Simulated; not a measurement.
# In2Te4Li2, r2SCAN: a self-consistent calculation at fixed positions

Program: an electronic-structure code (development build), plane waves with its own PAW datasets. The cell is a known structure type with other elements put in, at an estimated volume, with no exact symmetry. It was generated, and needn't be a real material.

## Input

Lengths are in Å, energies in eV and positions fractional. Keys for the starting density, mixing and convergence are left out.

```yaml
crystal:
  lattice:
    - [-4.01083826, 3.9741606, 3.4588808]
    - [4.00274159, -4.00017518, 3.47953889]
    - [4.03358442, 4.02292135, -3.48887382]
  atoms:
    - { symbol: In, position: [0.764142, 0.274511, 0.498426] }
    - { symbol: In, position: [0.237289, 0.750206, 0.508495] }
    - { symbol: Te, position: [0.673318, 0.175508, 0.826891] }
    - { symbol: Te, position: [0.166549, 0.317034, 0.496149] }
    - { symbol: Te, position: [0.325567, 0.82817, 0.155747] }
    - { symbol: Te, position: [0.83715, 0.686153, 0.526842] }
    - { symbol: Li, position: [0.256959, 0.253292, 0.002304] }
    - { symbol: Li, position: [0.727274, 0.734639, 0.997882] }
kpoints:
  mp_grid: { grid: [4, 4, 3], shift: [0.5, 0.5, 0.5] }
magnetization:
  spin_polarized: false
scf:
  occupations: { method: gaussian, width: 0.0144 }
  lower_state_search: "off"
hamiltonian:
  pseudopotentials: { kind: paw }
  xc: r2scan
basis:
  ecutwfc: 500
```

## Result

- Free energy: -39616.3689 eV per cell, -4952.0461 eV per atom (its zero depends on the PAW datasets)
- Energy extrapolated to zero smearing: -39616.3689 eV per cell
- Valence electrons: 96
- k-points at the start of the run: 24
- Spin: not polarised

Electrons near each atom are the smooth valence density's integral over a sphere (radii in Å: In 1.40, Te 1.40, Li 1.40). The spheres may overlap, only waves up to 11 Å⁻¹ are summed, and the values aren't ionic charges.

| Atom | Electrons |
|---|---|
| In 1 | 11.82 |
| In 2 | 11.73 |
| Te 3 | 14.30 |
| Te 4 | 14.30 |
| Te 5 | 14.24 |
| Te 6 | 14.37 |
| Li 7 | 2.22 |
| Li 8 | 2.22 |

Long-wave Fourier components of the smooth valence density, as the integral over the cell of the density times exp(-iG·r), in electrons:

| h k l | d, Å | Re | Im |
|---|---|---|---|
| 0 0 1 | 5.685 | -29.9 | 3.16 |
| 1 -1 0 | 5.652 | -28.1 | -1.94 |
| 0 1 -1 | 5.260 | 1.00 | 1.60 |
| 1 0 -1 | 5.258 | -0.10 | -1.45 |
| 0 1 0 | 5.246 | -0.23 | 0.07 |
| 1 0 0 | 5.221 | 2.66 | -0.24 |
| 1 -1 -1 | 4.018 | -4.77 | 1.17 |
| 1 -1 1 | 3.998 | -1.07 | 1.01 |
| 1 1 -1 | 3.469 | 22.3 | 0.40 |
| 1 0 -2 | 3.202 | 28.6 | -1.11 |
| 0 1 -2 | 3.197 | -33.3 | 0.96 |
| 0 1 1 | 3.187 | 26.4 | 0.25 |
| 1 -2 0 | 3.185 | -27.6 | -0.26 |
| 1 -2 1 | 3.183 | 28.4 | -0.64 |

This state isn't known to be the ground state.
